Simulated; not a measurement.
# In2P4Tl2, PBEsol: a self-consistent calculation at fixed positions

Program: an electronic-structure code (development build), plane waves with its own PAW datasets. The cell is a known structure type with other elements put in, at an estimated volume. It was generated, and needn't be a real material.

## Input

Lengths are in Å, energies in eV and positions fractional. Keys for the starting density, mixing and convergence are left out.

```yaml
crystal:
  lattice:
    - [-3.839955, 3.839955, 3.253772]
    - [3.839955, -3.839955, 3.253772]
    - [3.839955, 3.839955, -3.253772]
  atoms:
    - { symbol: In, position: [0.75, 0.25, 0.5] }
    - { symbol: In, position: [0.25, 0.75, 0.5] }
    - { symbol: P, position: [0.674, 0.174, 0.848] }
    - { symbol: P, position: [0.174, 0.326, 0.5] }
    - { symbol: P, position: [0.326, 0.826, 0.152] }
    - { symbol: P, position: [0.826, 0.674, 0.5] }
    - { symbol: Tl, position: [0.25, 0.25, 0.0] }
    - { symbol: Tl, position: [0.75, 0.75, 0.0] }
kpoints:
  mp_grid: { grid: [4, 4, 4], shift: [0.0, 0.0, 0.0] }
magnetization:
  spin_polarized: false
scf:
  occupations: { method: fermi_dirac }
  lower_state_search: "off"
hamiltonian:
  pseudopotentials: { kind: paw }
  xc: pbesol
basis:
  ecutwfc: 420
```

## Result

- Free energy: -36598.9462 eV per cell, -4574.8683 eV per atom (its zero depends on the PAW datasets)
- Energy extrapolated to zero smearing: -36598.8205 eV per cell
- Valence electrons: 72
- k-points at the start of the run: 13
- Spin: not polarised

Electrons near each atom are the smooth valence density's integral over a sphere (radii in Å: In 1.40, P 1.39, Tl 1.40). The spheres may overlap, only waves up to 11 Å⁻¹ are summed, and the values aren't ionic charges.

| Atom | Electrons |
|---|---|
| In 1 | 11.72 |
| In 2 | 11.72 |
| P 3 | 4.28 |
| P 4 | 4.28 |
| P 5 | 4.28 |
| P 6 | 4.28 |
| Tl 7 | 11.17 |
| Tl 8 | 11.17 |

Long-wave Fourier components of the smooth valence density, as its integral over the cell times exp(-iG·r), in electrons:

| h k l | d, Å | Re | Im |
|---|---|---|---|
| 0 0 1 | 5.431 | -3.66 | 0.00 |
| 1 -1 0 | 5.431 | -3.66 | 0.00 |
| 1 -1 1 | 3.840 | 29.1 | 0.00 |
| 1 -1 -1 | 3.840 | 29.1 | 0.00 |
| 1 1 -1 | 3.254 | -22.9 | 0.00 |
| 1 0 1 | 3.038 | -5.20 | 0.00 |
| 1 0 -2 | 3.038 | 5.20 | 0.00 |
| 1 -2 1 | 3.038 | 5.20 | 0.00 |
| 2 -1 0 | 3.038 | 5.20 | 0.00 |
| 0 1 1 | 3.038 | 5.20 | 0.00 |
| 0 1 -2 | 3.038 | -5.20 | 0.00 |
| 1 -2 0 | 3.038 | -5.20 | 0.00 |
| 2 -1 -1 | 3.038 | -5.20 | 0.00 |
| 2 0 -1 | 2.791 | 0.15 | 0.00 |

This state isn't known to be the ground state.
